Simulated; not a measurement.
# CsBr, PBE with spin-orbit coupling: a self-consistent calculation at fixed positions

Program: an electronic-structure code (development build), plane waves with its own PAW datasets. The cell is strained, with displaced atoms. It was generated, and needn't be a real material.

## Input

Lengths are in Å, energies in eV and positions fractional. Keys for the starting density, mixing and convergence are left out.

```yaml
crystal:
  lattice:
    - [4.227739, -0.001944, 0.008339]
    - [-0.001944, 4.226159, -0.0006]
    - [0.008339, -0.0006, 4.230388]
  atoms:
    - { symbol: Cs, position: [0.020688, 0.013889, 0.995467] }
    - { symbol: Br, position: [0.492556, 0.503556, 0.498064] }
kpoints:
  mp_grid: { grid: [4, 4, 4], shift: [0.5, 0.5, 0.0] }
magnetization:
  noncollinear: true
  spin_orbit: true
scf:
  occupations: { method: methfessel_paxton, width: 0.0522 }
hamiltonian:
  pseudopotentials: { kind: paw_fr }
  xc: pbe
basis:
  ecutwfc: 420
```

## Result

- Free energy: -8462.0419 eV per cell, -4231.0209 eV per atom (its zero depends on the PAW datasets)
- Energy extrapolated to zero smearing: -8462.0419 eV per cell
- Valence electrons: 16
- k-points at the start of the run: 32
- Spin: spinor wavefunctions, with every site's spin moment under 0.01 μB

Electrons near each atom are the smooth valence density's integral over a sphere (radii in Å: Cs 1.40, Br 1.40). The spheres may overlap, only waves up to 11 Å⁻¹ are summed, and the values aren't ionic charges.

| Atom | Electrons |
|---|---|
| Cs 1 | 6.70 |
| Br 2 | 6.10 |

Long-wave Fourier components of the smooth valence density, as its integral over the cell times exp(-iG·r), in electrons:

| h k l | d, Å | Re | Im |
|---|---|---|---|
| 0 0 1 | 4.230 | 0.32 | 0.09 |
| 1 0 0 | 4.228 | 0.29 | -0.86 |
| 0 1 0 | 4.226 | 0.31 | -0.33 |
| 1 0 1 | 2.996 | 5.85 | -0.13 |
| 1 -1 0 | 2.990 | 5.84 | 0.07 |
| 0 1 -1 | 2.990 | 5.83 | -0.44 |
| 0 1 1 | 2.989 | 5.84 | -0.20 |
| 1 1 0 | 2.987 | 5.77 | -0.56 |
| 1 0 -1 | 2.985 | 5.79 | -0.36 |
| 1 -1 1 | 2.445 | 0.06 | -0.16 |
| 1 1 1 | 2.443 | 0.03 | -0.39 |
| 1 -1 -1 | 2.438 | 0.05 | -0.22 |
| 1 1 -1 | 2.437 | 0.00 | -0.45 |
| 0 0 2 | 2.115 | 1.86 | 0.07 |

This state isn't known to be the ground state.
